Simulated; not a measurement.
# Al10Hg5Se20, a composed functional: a self-consistent calculation at fixed positions

Program: an electronic-structure code (development build), plane waves with its own PAW datasets. The cell is a slab in vacuum. It was generated, and needn't be a real material.

## Input

Lengths are in Å, energies in eV and positions fractional. Keys for the starting density, mixing and convergence are left out.

```yaml
crystal:
  lattice:
    - [6.964824, 0.0, 0.0]
    - [2.531043, -5.351389, 0.0]
    - [0.0, 0.0, 38.726516]
  atoms:
    - { symbol: Al, position: [0.713618, 0.127736, 0.063968] }
    - { symbol: Al, position: [0.158395, 0.920707, 0.195207] }
    - { symbol: Al, position: [0.60038, 0.696117, 0.331772] }
    - { symbol: Al, position: [0.051133, 0.469649, 0.466555] }
    - { symbol: Al, position: [0.486101, 0.253615, 0.600796] }
    - { symbol: Hg, position: [0.325207, 0.837299, 0.097964] }
    - { symbol: Hg, position: [0.763392, 0.617734, 0.230654] }
    - { symbol: Hg, position: [0.202584, 0.391769, 0.366208] }
    - { symbol: Hg, position: [0.649833, 0.167043, 0.500622] }
    - { symbol: Hg, position: [0.092898, 0.940953, 0.633704] }
    - { symbol: Se, position: [0.775644, 0.37903, 0.017262] }
    - { symbol: Se, position: [0.221912, 0.159679, 0.151872] }
    - { symbol: Se, position: [0.66557, 0.941192, 0.285785] }
    - { symbol: Se, position: [0.102757, 0.715961, 0.42011] }
    - { symbol: Se, position: [0.54862, 0.502915, 0.55408] }
    - { symbol: Se, position: [0.419303, 0.058397, 0.04179] }
    - { symbol: Se, position: [0.860127, 0.827237, 0.178062] }
    - { symbol: Se, position: [0.306808, 0.597367, 0.311235] }
    - { symbol: Se, position: [0.736987, 0.386624, 0.443242] }
    - { symbol: Se, position: [0.177065, 0.157358, 0.579148] }
    - { symbol: Se, position: [0.992004, 0.718444, 0.081334] }
    - { symbol: Se, position: [0.4393, 0.510009, 0.213875] }
    - { symbol: Se, position: [0.872915, 0.282954, 0.347792] }
    - { symbol: Se, position: [0.316963, 0.076097, 0.483294] }
    - { symbol: Se, position: [0.748352, 0.843434, 0.619402] }
    - { symbol: Se, position: [0.656265, 0.399433, 0.114363] }
    - { symbol: Se, position: [0.093776, 0.197433, 0.250455] }
    - { symbol: Se, position: [0.541102, 0.952412, 0.383079] }
    - { symbol: Se, position: [0.977174, 0.7358, 0.520344] }
    - { symbol: Se, position: [0.41658, 0.526368, 0.653516] }
    - { symbol: Al, position: [0.094852, 0.462261, 0.030647] }
    - { symbol: Al, position: [0.540903, 0.221387, 0.163406] }
    - { symbol: Al, position: [0.001339, 0.995432, 0.299309] }
    - { symbol: Al, position: [0.429253, 0.786799, 0.432375] }
    - { symbol: Al, position: [0.874889, 0.540771, 0.566275] }
kpoints:
  mp_grid: { grid: [3, 4, 1], shift: [0.0, 0.5, 0.0] }
magnetization:
  spin_polarized: false
scf:
  occupations: { method: gaussian, width: 0.0866 }
  lower_state_search: "off"
hamiltonian:
  pseudopotentials: { kind: paw }
  xc: { exchange: r2scan, correlation: pbesol }
basis:
  ecutwfc: 500
```

## Result

- Free energy: -184342.3629 eV per cell, -5266.9247 eV per atom (its zero depends on the PAW datasets)
- Energy extrapolated to zero smearing: -184342.3508 eV per cell
- Valence electrons: 450
- k-points at the start of the run: 6
- Spin: not polarised

Electrons near each atom are the smooth valence density's integral over a sphere (radii in Å: Al 1.40, Hg 1.40, Se 1.40). The spheres may overlap, only waves up to 11 Å⁻¹ are summed, and the values aren't ionic charges.

| Atom | Electrons |
|---|---|
| Al 1 | 2.07 |
| Al 2 | 2.04 |
| Al 3 | 2.06 |
| Al 4 | 2.03 |
| Al 5 | 1.96 |
| Hg 6 | 18.48 |
| Hg 7 | 18.55 |
| Hg 8 | 18.50 |
| Hg 9 | 18.50 |
| Hg 10 | 18.48 |
| Se 11 | 15.00 |
| Se 12 | 15.14 |
| Se 13 | 15.06 |
| Se 14 | 15.07 |
| Se 15 | 15.08 |
| Se 16 | 15.05 |
| Se 17 | 15.12 |
| Se 18 | 15.09 |
| Se 19 | 15.04 |
| Se 20 | 15.09 |
| Se 21 | 15.07 |
| Se 22 | 15.08 |
| Se 23 | 15.11 |
| Se 24 | 15.13 |
| Se 25 | 15.02 |
| Se 26 | 15.09 |
| Se 27 | 15.05 |
| Se 28 | 15.12 |
| Se 29 | 15.10 |
| Se 30 | 14.93 |
| Al 31 | 1.83 |
| Al 32 | 2.03 |
| Al 33 | 2.04 |
| Al 34 | 2.02 |
| Al 35 | 2.09 |

Long-wave Fourier components of the smooth valence density, as its integral over the cell times exp(-iG·r), in electrons:

| h k l | d, Å | Re | Im |
|---|---|---|---|
| 0 0 1 | 38.727 | -96.9 | -156 |
| 0 0 2 | 19.363 | 40.2 | -85.4 |
| 0 0 3 | 12.909 | 3.97 | -0.02 |
| 0 0 4 | 9.682 | -31.1 | -35.5 |
| 0 0 5 | 7.745 | 10.6 | -38.7 |
| 0 0 6 | 6.454 | 4.16 | -3.95 |
| 1 0 0 | 6.296 | -8.15 | 0.01 |
| 1 0 1 | 6.215 | 2.27 | 5.31 |
| 1 0 -1 | 6.215 | -10.2 | 5.19 |
| 1 0 2 | 5.987 | -14.0 | 11.3 |
| 1 0 -2 | 5.987 | -2.11 | 2.14 |
| 1 0 3 | 5.659 | -16.7 | -6.81 |
| 1 0 -3 | 5.659 | 20.9 | -22.4 |
| 0 0 7 | 5.532 | -57.3 | -0.68 |

This state isn't known to be the ground state.
